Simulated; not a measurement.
# Ga4Sc2, RPBE: a self-consistent calculation at fixed positions

Program: an electronic-structure code (development build), plane waves with its own PAW datasets. The cell is strained, with displaced atoms. It was generated, and needn't be a real material.

## Input

Lengths are in Å, energies in eV and positions fractional. Keys for the starting density, mixing and convergence are left out.

```yaml
crystal:
  lattice:
    - [0.051816, 4.09946, 0.031734]
    - [6.632821, -1.965582, 0.169445]
    - [-0.11812, -0.032849, -4.412963]
  atoms:
    - { symbol: Ga, position: [0.148859, 0.383516, 0.506668] }
    - { symbol: Ga, position: [0.812918, 0.611416, 0.515511] }
    - { symbol: Sc, position: [0.351876, 0.722288, 0.000616] }
    - { symbol: Sc, position: [0.634266, 0.271044, 0.983645] }
    - { symbol: Ga, position: [0.460648, 0.981574, 0.507941] }
    - { symbol: Ga, position: [0.010656, 0.021541, 0.017201] }
kpoints:
  mp_grid: { grid: [5, 3, 4], shift: [0.5, 0.5, 0.0] }
magnetization:
  spin_polarized: false
scf:
  occupations: { method: fermi_dirac }
  lower_state_search: "off"
hamiltonian:
  pseudopotentials: { kind: paw }
  xc: rpbe
basis:
  ecutwfc: 420
```

## Result

- Free energy: -19437.0296 eV per cell, -3239.5049 eV per atom (its zero depends on the PAW datasets)
- Energy extrapolated to zero smearing: -19436.9776 eV per cell
- Valence electrons: 74
- k-points at the start of the run: 31
- Spin: not polarised

Electrons near each atom are the smooth valence density's integral over a sphere (radii in Å: Ga 1.40, Sc 1.40). The spheres may overlap, only waves up to 11 Å⁻¹ are summed, and the values aren't ionic charges.

| Atom | Electrons |
|---|---|
| Ga 1 | 12.00 |
| Ga 2 | 12.04 |
| Sc 3 | 9.48 |
| Sc 4 | 9.57 |
| Ga 5 | 11.93 |
| Ga 6 | 12.04 |

Long-wave Fourier components of the smooth valence density, as its integral over the cell times exp(-iG·r), in electrons:

| h k l | d, Å | Re | Im |
|---|---|---|---|
| 0 1 0 | 6.650 | 2.74 | -0.58 |
| 0 0 1 | 4.408 | -5.11 | 1.70 |
| 1 0 0 | 3.944 | 0.71 | -2.40 |
| 1 -1 0 | 3.889 | -6.11 | -0.45 |
| 0 1 -1 | 3.769 | 12.8 | -0.55 |
| 0 1 1 | 3.585 | 13.0 | -3.96 |
| 0 2 0 | 3.325 | 8.17 | -0.84 |
| 1 1 0 | 3.047 | -5.83 | -6.75 |
| 1 0 -1 | 2.983 | 1.97 | 1.47 |
| 1 -2 0 | 2.973 | -4.16 | 0.46 |
| 1 -1 1 | 2.920 | 7.04 | -0.29 |
| 1 -1 -1 | 2.913 | 4.88 | 2.71 |
| 1 0 1 | 2.897 | 0.14 | -1.03 |
| 0 2 -1 | 2.727 | -13.4 | -4.00 |

This state isn't known to be the ground state.
